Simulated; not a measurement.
# Tl2Y, PBE: a self-consistent calculation at fixed positions

Program: an electronic-structure code (development build), plane waves with its own PAW datasets. The cell is a known structure type with other elements put in, then strained and with its atoms displaced. It was generated, and needn't be a real material.

## Input

Lengths are in Å, energies in eV and positions fractional. Keys for the starting density, mixing and convergence are left out.

```yaml
crystal:
  lattice:
    - [5.048126, -0.009297, 0.004199]
    - [-2.532115, 4.379115, 0.001297]
    - [0.00309, 0.002887, 3.702755]
  atoms:
    - { symbol: Tl, position: [0.339297, 0.660782, 0.452994] }
    - { symbol: Tl, position: [0.658949, 0.322071, 0.542181] }
    - { symbol: "Y", position: [0.0094, 0.012131, 0.989317] }
kpoints:
  mp_grid: { grid: [4, 4, 5], shift: [0.0, 0.5, 0.5] }
magnetization:
  spin_polarized: false
scf:
  occupations: { method: fermi_dirac }
  lower_state_search: "off"
hamiltonian:
  pseudopotentials: { kind: paw }
  xc: pbe
basis:
  ecutwfc: 420
```

## Result

- Free energy: -26737.4519 eV per cell, -8912.4840 eV per atom (its zero depends on the PAW datasets)
- Energy extrapolated to zero smearing: -26737.4285 eV per cell
- Valence electrons: 37
- k-points at the start of the run: 40
- Spin: not polarised

Electrons near each atom are the smooth valence density's integral over a sphere (radii in Å: Tl 1.40, Y 1.40). The spheres may overlap, only waves up to 11 Å⁻¹ are summed, and the values aren't ionic charges.

| Atom | Electrons |
|---|---|
| Tl 1 | 11.39 |
| Tl 2 | 11.40 |
| Y 3 | 8.79 |

Long-wave Fourier components of the smooth valence density, as its integral over the cell times exp(-iG·r), in electrons:

| h k l | d, Å | Re | Im |
|---|---|---|---|
| 1 -1 0 | 4.379 | -1.66 | 0.57 |
| 0 1 0 | 4.374 | -1.83 | -1.06 |
| 1 0 0 | 4.365 | -2.80 | -0.50 |
| 0 0 1 | 3.703 | -9.80 | 0.18 |
| 1 -1 1 | 2.829 | 13.8 | 0.10 |
| 0 1 1 | 2.828 | 13.9 | 0.59 |
| 1 0 1 | 2.827 | 8.37 | 0.11 |
| 1 -1 -1 | 2.827 | 7.51 | -0.41 |
| 0 1 -1 | 2.824 | 7.56 | -0.57 |
| 1 0 -1 | 2.821 | 14.3 | -0.69 |
| 1 -2 0 | 2.529 | 15.3 | -0.74 |
| 2 -1 0 | 2.524 | 15.3 | -0.65 |
| 1 1 0 | 2.521 | 15.2 | 0.08 |
| 2 -2 0 | 2.190 | -1.36 | 0.58 |

This state isn't known to be the ground state.
